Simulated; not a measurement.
# C8Ca4, LDA: a self-consistent calculation at fixed positions

Program: an electronic-structure code (development build), plane waves with its own PAW datasets. The cell matches entry 1540818 of the Crystallography Open Database, at 1.000 times its volume per atom.

## Input

Lengths are in Å, energies in eV and positions fractional. Keys for the starting density, mixing and convergence are left out.

```yaml
crystal:
  lattice:
    - [4.22033, 5.91999, 0.0]
    - [4.19967, -5.91999, 0.0]
    - [0.17186, 0.23337, -3.92933]
  atoms:
    - { symbol: C, position: [0.313, 0.061, 0.808] }
    - { symbol: C, position: [0.687, 0.939, 0.192] }
    - { symbol: Ca, position: [0.516, 0.234, 0.283] }
    - { symbol: Ca, position: [0.484, 0.766, 0.717] }
    - { symbol: Ca, position: [0.984, 0.766, 0.217] }
    - { symbol: Ca, position: [0.016, 0.234, 0.783] }
    - { symbol: C, position: [0.19, 0.942, 0.683] }
    - { symbol: C, position: [0.81, 0.058, 0.317] }
    - { symbol: C, position: [0.75, 0.43, 0.683] }
    - { symbol: C, position: [0.25, 0.57, 0.317] }
    - { symbol: C, position: [0.75, 0.57, 0.808] }
    - { symbol: C, position: [0.25, 0.43, 0.192] }
kpoints:
  mp_grid: { grid: [3, 3, 5], shift: [0.0, 0.5, 0.0] }
magnetization:
  spin_polarized: false
scf:
  occupations: { method: fermi_dirac, width: 0.1466 }
  lower_state_search: "off"
hamiltonian:
  pseudopotentials: { kind: paw }
  xc: lda
basis:
  ecutwfc: 420
```

## Result

- Free energy: -9029.2060 eV per cell, -752.4338 eV per atom (its zero depends on the PAW datasets)
- Energy extrapolated to zero smearing: -9029.2059 eV per cell
- Valence electrons: 72
- k-points at the start of the run: 23
- Spin: not polarised

Electrons near each atom are the smooth valence density's integral over a sphere (radii in Å: C 1.06, Ca 1.40). The spheres may overlap, only waves up to 11 Å⁻¹ are summed, and the values aren't ionic charges.

| Atom | Electrons |
|---|---|
| C 1 | 4.51 |
| C 2 | 4.51 |
| Ca 3 | 8.44 |
| Ca 4 | 8.44 |
| Ca 5 | 8.43 |
| Ca 6 | 8.43 |
| C 7 | 4.51 |
| C 8 | 4.51 |
| C 9 | 4.57 |
| C 10 | 4.57 |
| C 11 | 4.56 |
| C 12 | 4.56 |

Long-wave Fourier components of the smooth valence density, as its integral over the cell times exp(-iG·r), in electrons:

| h k l | d, Å | Re | Im |
|---|---|---|---|
| 0 1 0 | 6.856 | 3.80 | 0.00 |
| 1 0 0 | 6.851 | -0.14 | 0.00 |
| 1 1 0 | 4.206 | -0.17 | 0.00 |
| 0 0 1 | 3.929 | -0.65 | 0.00 |
| 1 -2 0 | 3.569 | 0.11 | 0.00 |
| 2 -1 0 | 3.567 | 7.48 | 0.00 |
| 1 0 1 | 3.516 | 4.93 | 0.00 |
| 0 2 0 | 3.428 | -9.82 | 0.00 |
| 2 0 0 | 3.425 | 5.56 | 0.00 |
| 0 1 1 | 3.411 | 0.05 | 0.00 |
| 0 1 -1 | 3.408 | -0.10 | 0.00 |
| 1 -1 1 | 3.365 | -1.46 | 0.00 |
| 1 0 -1 | 3.310 | 1.65 | 0.00 |
| 1 -1 -1 | 3.186 | 7.27 | 0.00 |

This state isn't known to be the ground state.
